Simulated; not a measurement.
# Ba2Ti2O6, r2SCAN: a self-consistent calculation at fixed positions

Program: an electronic-structure code (development build), plane waves with its own PAW datasets. The cell matches entry 9014492 of the Crystallography Open Database, at 0.961 times its volume per atom.

## Input

Lengths are in Å, energies in eV and positions fractional. Keys for the starting density, mixing and convergence are left out.

```yaml
crystal:
  lattice:
    - [-7.86102442, 0.0, 0.0]
    - [0.0, -2.80000145, 2.80991951]
    - [0.0, 2.80000145, 2.80991951]
  atoms:
    - { symbol: Ba, position: [0.0, 0.0, 0.0] }
    - { symbol: Ba, position: [0.5, 0.0, 0.0] }
    - { symbol: Ti, position: [0.25, 0.517, 0.517] }
    - { symbol: Ti, position: [0.75, 0.517, 0.517] }
    - { symbol: O, position: [0.0, 0.489, 0.489] }
    - { symbol: O, position: [0.5, 0.489, 0.489] }
    - { symbol: O, position: [0.25, 0.99233, 0.50453] }
    - { symbol: O, position: [0.75, 0.99233, 0.50453] }
    - { symbol: O, position: [0.25, 0.50453, 0.99233] }
    - { symbol: O, position: [0.75, 0.50453, 0.99233] }
kpoints:
  mp_grid: { grid: [3, 5, 5], shift: [0.0, 0.5, 0.5] }
magnetization:
  spin_polarized: false
scf:
  occupations: { method: fermi_dirac, width: 0.0241 }
hamiltonian:
  pseudopotentials: { kind: paw }
  xc: r2scan
basis:
  ecutwfc: 500
```

## Result

- Free energy: -20367.5104 eV per cell, -2036.7510 eV per atom (its zero depends on the PAW datasets)
- Energy extrapolated to zero smearing: -20367.5104 eV per cell
- Valence electrons: 80
- k-points at the start of the run: 18
- Spin: not polarised

Electrons near each atom are the smooth valence density's integral over a sphere (radii in Å: Ba 1.40, Ti 1.40, O 0.95). The spheres may overlap, only waves up to 11 Å⁻¹ are summed, and the values aren't ionic charges.

| Atom | Electrons |
|---|---|
| Ba 1 | 7.47 |
| Ba 2 | 7.47 |
| Ti 3 | 11.93 |
| Ti 4 | 11.93 |
| O 5 | 5.77 |
| O 6 | 5.77 |
| O 7 | 5.77 |
| O 8 | 5.77 |
| O 9 | 5.77 |
| O 10 | 5.77 |

Long-wave Fourier components of the smooth valence density, as its integral over the cell times exp(-iG·r), in electrons:

| h k l | d, Å | Re | Im |
|---|---|---|---|
| 0 0 1 | 3.967 | -16.9 | 1.94 |
| 0 1 0 | 3.967 | -16.9 | 1.94 |
| 2 0 0 | 3.930 | -17.0 | 0.00 |
| 0 1 1 | 2.810 | 10.5 | -2.09 |
| 0 1 -1 | 2.800 | 10.8 | 0.00 |
| 2 0 1 | 2.792 | 10.7 | -2.74 |
| 2 0 -1 | 2.792 | 10.7 | 2.74 |
| 2 1 0 | 2.792 | 10.7 | -2.74 |
| 2 -1 0 | 2.792 | 10.7 | 2.74 |
| 2 1 1 | 2.286 | 14.2 | 3.72 |
| 2 -1 -1 | 2.286 | 14.2 | -3.72 |
| 2 1 -1 | 2.280 | 13.9 | 0.00 |
| 2 -1 1 | 2.280 | 13.9 | 0.00 |
| 0 0 2 | 1.983 | 29.0 | -0.88 |

This state isn't known to be the ground state.
